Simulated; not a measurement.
# B6K2H6, a composed functional: a self-consistent calculation at fixed positions

Program: an electronic-structure code (development build), plane waves with its own PAW datasets. The cell is disordered. It was generated, and needn't be a real material.

## Input

Lengths are in Å, energies in eV and positions fractional. Keys for the starting density, mixing and convergence are left out.

```yaml
crystal:
  lattice:
    - [5.780311, 0.385275, -0.641616]
    - [1.542448, 6.087033, 0.756984]
    - [-0.406664, 0.017928, 5.749589]
  atoms:
    - { symbol: B, position: [0.079269, 0.093094, 0.312493] }
    - { symbol: B, position: [0.457613, 0.060787, 0.281458] }
    - { symbol: B, position: [0.872439, 0.028809, 0.951273] }
    - { symbol: B, position: [0.768961, 0.138566, 0.490876] }
    - { symbol: B, position: [0.557066, 0.665381, 0.343864] }
    - { symbol: B, position: [0.756563, 0.353837, 0.077688] }
    - { symbol: K, position: [0.054806, 0.440433, 0.689445] }
    - { symbol: K, position: [0.45646, 0.826792, 0.80896] }
    - { symbol: H, position: [0.934915, 0.880619, 0.70292] }
    - { symbol: H, position: [0.94982, 0.815162, 0.36989] }
    - { symbol: H, position: [0.478954, 0.213886, 0.585255] }
    - { symbol: H, position: [0.746054, 0.854823, 0.496014] }
    - { symbol: H, position: [0.407714, 0.479886, 0.104901] }
    - { symbol: H, position: [0.734989, 0.922969, 0.180912] }
kpoints:
  mp_grid: { grid: [4, 3, 3], shift: [0.5, 0.0, 0.0] }
magnetization:
  spin_polarized: false
scf:
  occupations: { method: fermi_dirac }
  lower_state_search: "off"
hamiltonian:
  pseudopotentials: { kind: paw }
  xc:
    exchange: { pbe: { weight: 1.0, kappa: 1.169, mu: 0.2548 } }
    correlation: pbe
basis:
  ecutwfc: 420
```

## Result

- Free energy: -4123.0699 eV per cell, -294.5050 eV per atom (its zero depends on the PAW datasets)
- Energy extrapolated to zero smearing: -4122.9892 eV per cell
- Valence electrons: 42
- k-points at the start of the run: 18
- Spin: not polarised

Electrons near each atom are the smooth valence density's integral over a sphere (radii in Å: B 1.15, K 1.40, H 0.66). The spheres may overlap, only waves up to 11 Å⁻¹ are summed, and the values aren't ionic charges.

| Atom | Electrons |
|---|---|
| B 1 | 2.21 |
| B 2 | 2.20 |
| B 3 | 2.17 |
| B 4 | 2.22 |
| B 5 | 2.06 |
| B 6 | 2.13 |
| K 7 | 7.85 |
| K 8 | 7.88 |
| H 9 | 0.55 |
| H 10 | 0.54 |
| H 11 | 0.55 |
| H 12 | 0.56 |
| H 13 | 0.52 |
| H 14 | 0.55 |

Long-wave Fourier components of the smooth valence density, as its integral over the cell times exp(-iG·r), in electrons:

| h k l | d, Å | Re | Im |
|---|---|---|---|
| 0 1 0 | 5.963 | 3.61 | 1.06 |
| 0 0 1 | 5.590 | -2.10 | 5.79 |
| 1 0 0 | 5.436 | -0.66 | 2.76 |
| 1 1 0 | 4.860 | -4.19 | -5.58 |
| 0 1 1 | 4.469 | -2.42 | -2.11 |
| 1 0 -1 | 4.416 | -7.04 | -1.69 |
| 1 1 -1 | 3.784 | 1.08 | 3.57 |
| 0 1 -1 | 3.775 | 4.06 | 5.32 |
| 1 1 1 | 3.562 | 6.25 | -8.34 |
| 1 0 1 | 3.527 | 0.24 | 1.99 |
| 1 -1 0 | 3.501 | -5.61 | 9.44 |
| 1 -1 -1 | 3.352 | 6.34 | 8.32 |
| 1 2 0 | 3.056 | 7.65 | -0.26 |
| 0 2 0 | 2.982 | 2.13 | 6.25 |

This state isn't known to be the ground state.
